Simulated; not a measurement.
# Be3F6, r2SCAN: a self-consistent calculation at fixed positions

Program: an electronic-structure code (development build), plane waves with its own PAW datasets. The cell is strained, with displaced atoms. It was generated, and needn't be a real material.

## Input

Lengths are in Å, energies in eV and positions fractional. Keys for the starting density, mixing and convergence are left out.

```yaml
crystal:
  lattice:
    - [4.733638, -0.06393, 0.042233]
    - [-2.422185, 4.102079, -0.021947]
    - [0.04671, -0.00106, 5.227179]
  atoms:
    - { symbol: Be, position: [0.477628, 0.007289, 0.335262] }
    - { symbol: Be, position: [0.013611, 0.480177, 0.663522] }
    - { symbol: Be, position: [0.541836, 0.542214, 0.991666] }
    - { symbol: F, position: [0.42526, 0.287836, 0.210744] }
    - { symbol: F, position: [0.737877, 0.15925, 0.551375] }
    - { symbol: F, position: [0.843788, 0.577612, 0.869927] }
    - { symbol: F, position: [0.287423, 0.444651, 0.790265] }
    - { symbol: F, position: [0.156367, 0.722094, 0.445486] }
    - { symbol: F, position: [0.572119, 0.844699, 0.113538] }
kpoints:
  mp_grid: { grid: [5, 5, 4], shift: [0.5, 0.0, 0.5] }
magnetization:
  spin_polarized: false
scf:
  occupations: { method: fermi_dirac }
  lower_state_search: "off"
hamiltonian:
  pseudopotentials: { kind: paw }
  xc: r2scan
basis:
  ecutwfc: 500
```

## Result

- Free energy: -5152.4002 eV per cell, -572.4889 eV per atom (its zero depends on the PAW datasets)
- Energy extrapolated to zero smearing: -5152.4002 eV per cell
- Valence electrons: 48
- k-points at the start of the run: 50
- Spin: not polarised

Electrons near each atom are the smooth valence density's integral over a sphere (radii in Å: Be 1.31, F 0.96). The spheres may overlap, only waves up to 11 Å⁻¹ are summed, and the values aren't ionic charges.

| Atom | Electrons |
|---|---|
| Be 1 | 5.37 |
| Be 2 | 6.15 |
| Be 3 | 6.71 |
| F 4 | 6.84 |
| F 5 | 6.86 |
| F 6 | 6.89 |
| F 7 | 6.88 |
| F 8 | 6.88 |
| F 9 | 6.87 |

Long-wave Fourier components of the smooth valence density, as its integral over the cell times exp(-iG·r), in electrons:

| h k l | d, Å | Re | Im |
|---|---|---|---|
| 0 0 1 | 5.227 | 0.29 | 0.41 |
| 1 -1 0 | 4.140 | -5.95 | 0.92 |
| 0 1 0 | 4.069 | -7.81 | 0.86 |
| 1 0 0 | 4.043 | -6.88 | 0.09 |
| 1 -1 1 | 3.270 | 8.72 | -0.17 |
| 1 0 1 | 3.222 | -8.77 | 11.3 |
| 1 -1 -1 | 3.221 | 14.2 | 0.38 |
| 0 1 -1 | 3.211 | -6.25 | 12.2 |
| 0 1 1 | 3.211 | -4.08 | -6.23 |
| 1 0 -1 | 3.175 | -3.95 | -6.52 |
| 0 0 2 | 2.613 | -0.48 | 0.28 |
| 1 -2 0 | 2.381 | -4.72 | 10.8 |
| 2 -1 0 | 2.366 | -4.97 | -10.8 |
| 1 1 0 | 2.326 | -2.77 | 10.5 |

This state isn't known to be the ground state.
